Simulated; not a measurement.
# Sb2Cd2Br2S3Se, a composed functional: a self-consistent calculation at fixed positions

Program: an electronic-structure code (development build), plane waves with its own PAW datasets. The cell is a crystal's, with a point defect. It was generated, and needn't be a real material.

## Input

Lengths are in Å, energies in eV and positions fractional. Keys for the starting density, mixing and convergence are left out.

```yaml
crystal:
  lattice:
    - [-0.051145, 4.09344, -0.03315]
    - [6.90722, -2.130886, 0.188727]
    - [-0.057962, 0.07902, -9.122915]
  atoms:
    - { symbol: Sb, position: [0.277414, 0.578252, 0.306869] }
    - { symbol: Sb, position: [0.697525, 0.419878, 0.692982] }
    - { symbol: Cd, position: [0.997784, 0.993064, 0.006156] }
    - { symbol: Cd, position: [0.005064, 0.000407, 0.499776] }
    - { symbol: Br, position: [0.370007, 0.727253, 0.916412] }
    - { symbol: Br, position: [0.629479, 0.258401, 0.07661] }
    - { symbol: S, position: [0.359432, 0.715771, 0.545513] }
    - { symbol: S, position: [0.628059, 0.286456, 0.453296] }
    - { symbol: S, position: [0.940224, 0.838687, 0.260343] }
    - { symbol: Se, position: [0.06599, 0.154798, 0.727116] }
kpoints:
  mp_grid: { grid: [5, 3, 2], shift: [0.5, 0.5, 0.5] }
magnetization:
  spin_polarized: false
scf:
  occupations: { method: fermi_dirac }
  lower_state_search: "off"
hamiltonian:
  pseudopotentials: { kind: paw }
  xc:
    exchange: { pbe: { weight: 1.0, kappa: 0.894, mu: 0.2555 } }
    correlation: lyp
total_charge: 2
basis:
  ecutwfc: 420
```

## Result

- Free energy: -43436.7864 eV per cell, -4343.6786 eV per atom (its zero depends on the PAW datasets)
- Energy extrapolated to zero smearing: -43436.6439 eV per cell
- Valence electrons: 116
- k-points at the start of the run: 15
- Spin: not polarised

Electrons near each atom are the smooth valence density's integral over a sphere (radii in Å: Sb 1.40, Cd 1.40, Br 1.40, S 1.32, Se 1.40). The spheres may overlap, only waves up to 11 Å⁻¹ are summed, and the values aren't ionic charges.

| Atom | Electrons |
|---|---|
| Sb 1 | 12.81 |
| Sb 2 | 12.86 |
| Cd 3 | 18.53 |
| Cd 4 | 18.80 |
| Br 5 | 5.92 |
| Br 6 | 5.93 |
| S 7 | 5.23 |
| S 8 | 5.23 |
| S 9 | 5.21 |
| Se 10 | 15.04 |

Long-wave Fourier components of the smooth valence density, as its integral over the cell times exp(-iG·r), in electrons:

| h k l | d, Å | Re | Im |
|---|---|---|---|
| 0 0 1 | 9.118 | -11.5 | 9.02 |
| 0 1 0 | 6.879 | 20.9 | -7.18 |
| 0 1 -1 | 5.575 | -11.3 | -2.39 |
| 0 1 1 | 5.411 | 25.7 | 6.51 |
| 0 0 2 | 4.559 | 11.0 | -4.20 |
| 1 -1 0 | 3.949 | 29.7 | 3.17 |
| 1 0 0 | 3.896 | 29.9 | -4.56 |
| 0 1 -2 | 3.856 | 46.9 | 10.5 |
| 0 1 2 | 3.747 | 21.1 | 3.96 |
| 1 -1 1 | 3.656 | 4.96 | 7.76 |
| 1 -1 -1 | 3.592 | -6.07 | -8.44 |
| 1 0 1 | 3.591 | -8.29 | 7.40 |
| 1 0 -1 | 3.575 | 7.66 | -4.08 |
| 0 2 0 | 3.439 | 21.1 | -7.32 |

This state isn't known to be the ground state.
